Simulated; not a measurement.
# H4Y4C2, r2SCAN: a self-consistent calculation at fixed positions

Program: an electronic-structure code (development build), plane waves with its own PAW datasets. The cell is strained, with displaced atoms. It was generated, and needn't be a real material.

## Input

Lengths are in Å, energies in eV and positions fractional. Keys for the starting density, mixing and convergence are left out.

```yaml
crystal:
  lattice:
    - [5.689044, 3.403024, 0.143182]
    - [-1.816413, 3.264572, -0.001096]
    - [0.118349, 0.066253, 5.906253]
  atoms:
    - { symbol: H, position: [0.172315, 0.530351, 0.604312] }
    - { symbol: H, position: [0.657879, 0.032781, 0.608387] }
    - { symbol: H, position: [0.334995, 0.000997, 0.407558] }
    - { symbol: H, position: [0.830991, 0.460446, 0.407288] }
    - { symbol: "Y", position: [0.167225, 0.467708, 0.230331] }
    - { symbol: "Y", position: [0.65454, 0.975559, 0.254899] }
    - { symbol: "Y", position: [0.356397, 0.982814, 0.745006] }
    - { symbol: "Y", position: [0.829479, 0.491339, 0.723084] }
    - { symbol: C, position: [0.027388, 0.963342, 0.989279] }
    - { symbol: C, position: [0.499435, 0.473533, 0.97045] }
kpoints:
  mp_grid: { grid: [3, 5, 3], shift: [0.0, 0.0, 0.0] }
magnetization:
  spin_polarized: false
scf:
  occupations: { method: fermi_dirac }
  lower_state_search: "off"
hamiltonian:
  pseudopotentials: { kind: paw }
  xc: r2scan
basis:
  ecutwfc: 500
```

## Result

- Free energy: -16010.6368 eV per cell, -1601.0637 eV per atom (its zero depends on the PAW datasets)
- Energy extrapolated to zero smearing: -16010.5824 eV per cell
- Valence electrons: 56
- k-points at the start of the run: 23
- Spin: not polarised

Electrons near each atom are the smooth valence density's integral over a sphere (radii in Å: H 0.66, Y 1.40, C 1.06). The spheres may overlap, only waves up to 11 Å⁻¹ are summed, and the values aren't ionic charges.

| Atom | Electrons |
|---|---|
| H 1 | 0.68 |
| H 2 | 0.73 |
| H 3 | 0.72 |
| H 4 | 0.74 |
| Y 5 | 8.84 |
| Y 6 | 8.79 |
| Y 7 | 8.96 |
| Y 8 | 8.89 |
| C 9 | 3.48 |
| C 10 | 3.56 |

Long-wave Fourier components of the smooth valence density, as its integral over the cell times exp(-iG·r), in electrons:

| h k l | d, Å | Re | Im |
|---|---|---|---|
| 1 0 0 | 6.621 | -2.06 | -0.29 |
| 0 0 1 | 5.902 | 3.46 | 1.06 |
| 1 0 1 | 4.506 | -0.63 | -3.51 |
| 1 0 -1 | 4.311 | 0.97 | -1.34 |
| 0 1 0 | 3.734 | -0.02 | -0.02 |
| 2 0 0 | 3.310 | -5.89 | -0.79 |
| 1 1 0 | 3.297 | -9.21 | -0.92 |
| 1 -1 0 | 3.210 | -8.19 | -0.01 |
| 0 1 -1 | 3.158 | 0.54 | 0.58 |
| 0 1 1 | 3.153 | -0.72 | -0.13 |
| 0 0 2 | 2.951 | -14.5 | -1.86 |
| 2 0 1 | 2.944 | -10.7 | -1.06 |
| 1 1 1 | 2.904 | 20.2 | 4.32 |
| 1 1 -1 | 2.853 | -8.63 | -0.71 |

This state isn't known to be the ground state.
